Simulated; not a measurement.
# H4O8S, PBE: a self-consistent calculation at fixed positions

Program: an electronic-structure code (development build), plane waves with its own PAW datasets. The cell is a crystal's, with a point defect. It was generated, and needn't be a real material.

## Input

Lengths are in Å, energies in eV and positions fractional. Keys for the starting density, mixing and convergence are left out.

```yaml
crystal:
  lattice:
    - [4.152248, 2.429135, 0.06827]
    - [4.051534, -2.257358, 0.101014]
    - [-1.186808, -2.308201, -7.750729]
  atoms:
    - { symbol: H, position: [0.835378, 0.51017, 0.627597] }
    - { symbol: H, position: [0.357028, 0.796346, 0.872661] }
    - { symbol: H, position: [0.163197, 0.488948, 0.373419] }
    - { symbol: H, position: [0.640103, 0.207512, 0.1266] }
    - { symbol: O, position: [0.753038, 0.253515, 0.674923] }
    - { symbol: O, position: [0.568904, 0.919251, 0.828308] }
    - { symbol: O, position: [0.243389, 0.746256, 0.32492] }
    - { symbol: O, position: [0.431964, 0.078756, 0.172615] }
    - { symbol: O, position: [0.879268, 0.698281, 0.623804] }
    - { symbol: O, position: [0.17815, 0.741175, 0.873782] }
    - { symbol: O, position: [0.114756, 0.306308, 0.375483] }
    - { symbol: O, position: [0.822906, 0.253928, 0.126507] }
    - { symbol: S, position: [0.226449, 0.019442, 0.250247] }
kpoints:
  mp_grid: { grid: [5, 5, 3], shift: [0.5, 0.5, 0.5] }
magnetization:
  spin_polarized: false
scf:
  occupations: { method: fermi_dirac }
  lower_state_search: "off"
hamiltonian:
  pseudopotentials: { kind: paw }
  xc: pbe
basis:
  ecutwfc: 420
```

## Result

- Free energy: -5483.4999 eV per cell, -421.8077 eV per atom (its zero depends on the PAW datasets)
- Energy extrapolated to zero smearing: -5483.2685 eV per cell
- Valence electrons: 58
- k-points at the start of the run: 38
- Spin: not polarised

Electrons near each atom are the smooth valence density's integral over a sphere (radii in Å: H 0.66, O 0.95, S 1.32). The spheres may overlap, only waves up to 11 Å⁻¹ are summed, and the values aren't ionic charges.

| Atom | Electrons |
|---|---|
| H 1 | 1.00 |
| H 2 | 0.96 |
| H 3 | 1.01 |
| H 4 | 0.95 |
| O 5 | 5.12 |
| O 6 | 5.13 |
| O 7 | 6.06 |
| O 8 | 5.92 |
| O 9 | 5.42 |
| O 10 | 5.40 |
| O 11 | 5.93 |
| O 12 | 5.89 |
| S 13 | 9.53 |

Long-wave Fourier components of the smooth valence density, as its integral over the cell times exp(-iG·r), in electrons:

| h k l | d, Å | Re | Im |
|---|---|---|---|
| 0 0 1 | 7.741 | 0.08 | -5.05 |
| 1 0 -1 | 4.065 | 6.71 | 0.84 |
| 1 1 0 | 4.043 | 0.06 | -3.34 |
| 0 1 0 | 3.943 | 7.07 | -0.55 |
| 1 0 0 | 3.924 | 3.43 | -3.13 |
| 0 0 2 | 3.871 | -14.6 | 0.04 |
| 1 1 -1 | 3.855 | 11.6 | 0.13 |
| 0 1 1 | 3.767 | -3.02 | -3.20 |
| 1 1 1 | 3.363 | -2.72 | -0.08 |
| 1 0 -2 | 3.344 | -16.5 | 2.52 |
| 0 1 -1 | 3.305 | 16.2 | 2.66 |
| 1 0 1 | 3.120 | -18.7 | -0.37 |
| 1 1 -2 | 3.061 | -0.66 | 2.25 |
| 0 1 2 | 3.015 | -18.1 | -0.18 |

This state isn't known to be the ground state.
